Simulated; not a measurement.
# Bi6As6O4V, PBE: a self-consistent calculation at fixed positions

Program: an electronic-structure code (development build), plane waves with its own PAW datasets. The cell is a crystal's, with a point defect. It was generated, and needn't be a real material.

## Input

Lengths are in Å, energies in eV and positions fractional. Keys for the starting density, mixing and convergence are left out.

```yaml
crystal:
  lattice:
    - [-0.018477, 4.105397, 0.075406]
    - [3.982206, -0.018477, -0.089864]
    - [2.449447, 1.651105, -21.561413]
  atoms:
    - { symbol: Bi, position: [0.052413, 0.036089, 0.890585] }
    - { symbol: Bi, position: [0.94335, 0.924335, 0.112985] }
    - { symbol: Bi, position: [0.205164, 0.226573, 0.578932] }
    - { symbol: Bi, position: [0.791612, 0.796934, 0.423985] }
    - { symbol: Bi, position: [0.41128, 0.397737, 0.233177] }
    - { symbol: Bi, position: [0.615632, 0.617714, 0.765664] }
    - { symbol: As, position: [0.149488, 0.135254, 0.709975] }
    - { symbol: As, position: [0.87482, 0.875262, 0.291065] }
    - { symbol: As, position: [0.295874, 0.290909, 0.426874] }
    - { symbol: As, position: [0.708491, 0.703576, 0.570761] }
    - { symbol: As, position: [0.491916, 0.489478, 0.037772] }
    - { symbol: As, position: [0.523824, 0.537488, 0.953382] }
    - { symbol: O, position: [0.589902, 0.084923, 0.824864] }
    - { symbol: O, position: [0.095266, 0.568446, 0.831548] }
    - { symbol: O, position: [0.411433, 0.906534, 0.169515] }
    - { symbol: O, position: [0.917041, 0.405054, 0.172663] }
    - { symbol: V, position: [0.763515, 0.178986, 0.502412] }
kpoints:
  mp_grid: { grid: [5, 5, 1], shift: [0.0, 0.5, 0.5] }
magnetization:
  spin_polarized: false
scf:
  occupations: { method: fermi_dirac }
  lower_state_search: "off"
hamiltonian:
  pseudopotentials: { kind: paw }
  xc: pbe
basis:
  ecutwfc: 420
```

## Result

- Free energy: -108687.1512 eV per cell, -6393.3618 eV per atom (its zero depends on the PAW datasets)
- Energy extrapolated to zero smearing: -108686.9758 eV per cell
- Valence electrons: 217
- k-points at the start of the run: 13
- Spin: not polarised

Electrons near each atom are the smooth valence density's integral over a sphere (radii in Å: Bi 1.40, As 1.40, O 0.95, V 1.40). The spheres may overlap, only waves up to 11 Å⁻¹ are summed, and the values aren't ionic charges.

| Atom | Electrons |
|---|---|
| Bi 1 | 12.60 |
| Bi 2 | 12.61 |
| Bi 3 | 13.00 |
| Bi 4 | 13.02 |
| Bi 5 | 12.62 |
| Bi 6 | 12.61 |
| As 7 | 13.84 |
| As 8 | 13.82 |
| As 9 | 14.13 |
| As 10 | 14.31 |
| As 11 | 14.99 |
| As 12 | 15.03 |
| O 13 | 5.56 |
| O 14 | 5.56 |
| O 15 | 5.59 |
| O 16 | 5.58 |
| V 17 | 12.81 |

Long-wave Fourier components of the smooth valence density, as its integral over the cell times exp(-iG·r), in electrons:

| h k l | d, Å | Re | Im |
|---|---|---|---|
| 0 0 1 | 21.527 | -7.61 | 0.84 |
| 0 0 2 | 10.764 | 10.1 | 0.79 |
| 0 0 3 | 7.176 | -25.9 | 2.10 |
| 0 0 4 | 5.382 | 13.4 | 1.92 |
| 0 0 5 | 4.306 | 7.19 | 3.26 |
| 1 0 0 | 4.099 | -5.52 | 11.5 |
| 1 0 1 | 4.071 | -5.51 | -9.98 |
| 1 0 -1 | 3.983 | -21.4 | -7.98 |
| 0 1 1 | 3.978 | -9.32 | 11.9 |
| 0 1 0 | 3.946 | -1.78 | -5.43 |
| 1 0 2 | 3.908 | -17.9 | 10.5 |
| 0 1 2 | 3.879 | -17.1 | -5.30 |
| 0 1 -1 | 3.792 | -23.1 | 13.4 |
| 1 0 -2 | 3.757 | -11.0 | 11.1 |

This state isn't known to be the ground state.
